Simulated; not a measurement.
# Cr8Pb2, r2SCAN: a self-consistent calculation at fixed positions

Program: an electronic-structure code (development build), plane waves with its own PAW datasets. The cell is a known structure type with other elements put in, then strained and with its atoms displaced. It was generated, and needn't be a real material.

## Input

Lengths are in Å, energies in eV and positions fractional. Keys for the starting density, mixing and convergence are left out.

```yaml
crystal:
  lattice:
    - [-3.321168, 3.550649, 3.221508]
    - [3.512732, -3.509056, 3.387819]
    - [3.414899, 3.602787, -3.175383]
  atoms:
    - { symbol: Cr, position: [0.366501, 0.838051, 0.582165] }
    - { symbol: Cr, position: [0.808021, 0.751676, 0.451997] }
    - { symbol: Cr, position: [0.746658, 0.801695, 0.939864] }
    - { symbol: Cr, position: [0.810716, 0.374462, 0.0826] }
    - { symbol: Cr, position: [0.641466, 0.203777, 0.449473] }
    - { symbol: Cr, position: [0.176363, 0.627632, 0.931606] }
    - { symbol: Cr, position: [0.253741, 0.194639, 0.050352] }
    - { symbol: Cr, position: [0.178816, 0.240354, 0.556138] }
    - { symbol: Pb, position: [0.114725, 0.878739, 0.253376] }
    - { symbol: Pb, position: [0.891762, 0.141356, 0.750602] }
kpoints:
  mp_grid: { grid: [4, 4, 4], shift: [0.5, 0.5, 0.0] }
magnetization:
  spin_polarized: false
scf:
  occupations: { method: methfessel_paxton, width: 0.0401 }
  lower_state_search: "off"
hamiltonian:
  pseudopotentials: { kind: paw }
  xc: r2scan
basis:
  ecutwfc: 500
```

## Result

- Free energy: -50873.1748 eV per cell, -5087.3175 eV per atom (its zero depends on the PAW datasets)
- Energy extrapolated to zero smearing: -50873.1750 eV per cell
- Valence electrons: 140
- k-points at the start of the run: 32
- Spin: not polarised

Electrons near each atom are the smooth valence density's integral over a sphere (radii in Å: Cr 1.40, Pb 1.40). The spheres may overlap, only waves up to 11 Å⁻¹ are summed, and the values aren't ionic charges.

| Atom | Electrons |
|---|---|
| Cr 1 | 13.44 |
| Cr 2 | 13.70 |
| Cr 3 | 13.47 |
| Cr 4 | 13.49 |
| Cr 5 | 13.49 |
| Cr 6 | 13.63 |
| Cr 7 | 13.51 |
| Cr 8 | 13.93 |
| Pb 9 | 13.51 |
| Pb 10 | 13.52 |

Long-wave Fourier components of the smooth valence density, as its integral over the cell times exp(-iG·r), in electrons:

| h k l | d, Å | Re | Im |
|---|---|---|---|
| 0 0 1 | 5.038 | -0.88 | 2.52 |
| 0 1 0 | 4.923 | 16.3 | -2.00 |
| 1 -1 0 | 4.908 | 0.46 | -3.36 |
| 1 0 0 | 4.878 | 19.6 | 0.82 |
| 0 1 -1 | 4.822 | -16.4 | -0.16 |
| 1 0 -1 | 4.639 | 10.6 | -1.01 |
| 1 -1 1 | 3.576 | -27.4 | 0.00 |
| 1 -1 -1 | 3.458 | 27.9 | 2.26 |
| 1 1 -1 | 3.300 | -3.82 | 3.89 |
| 1 0 1 | 2.931 | 13.4 | -2.03 |
| 0 1 1 | 2.907 | -15.1 | 3.26 |
| 1 -2 1 | 2.856 | 11.9 | -1.42 |
| 1 -2 0 | 2.845 | 9.70 | -0.97 |
| 0 1 -2 | 2.845 | 13.5 | 0.25 |

This state isn't known to be the ground state.
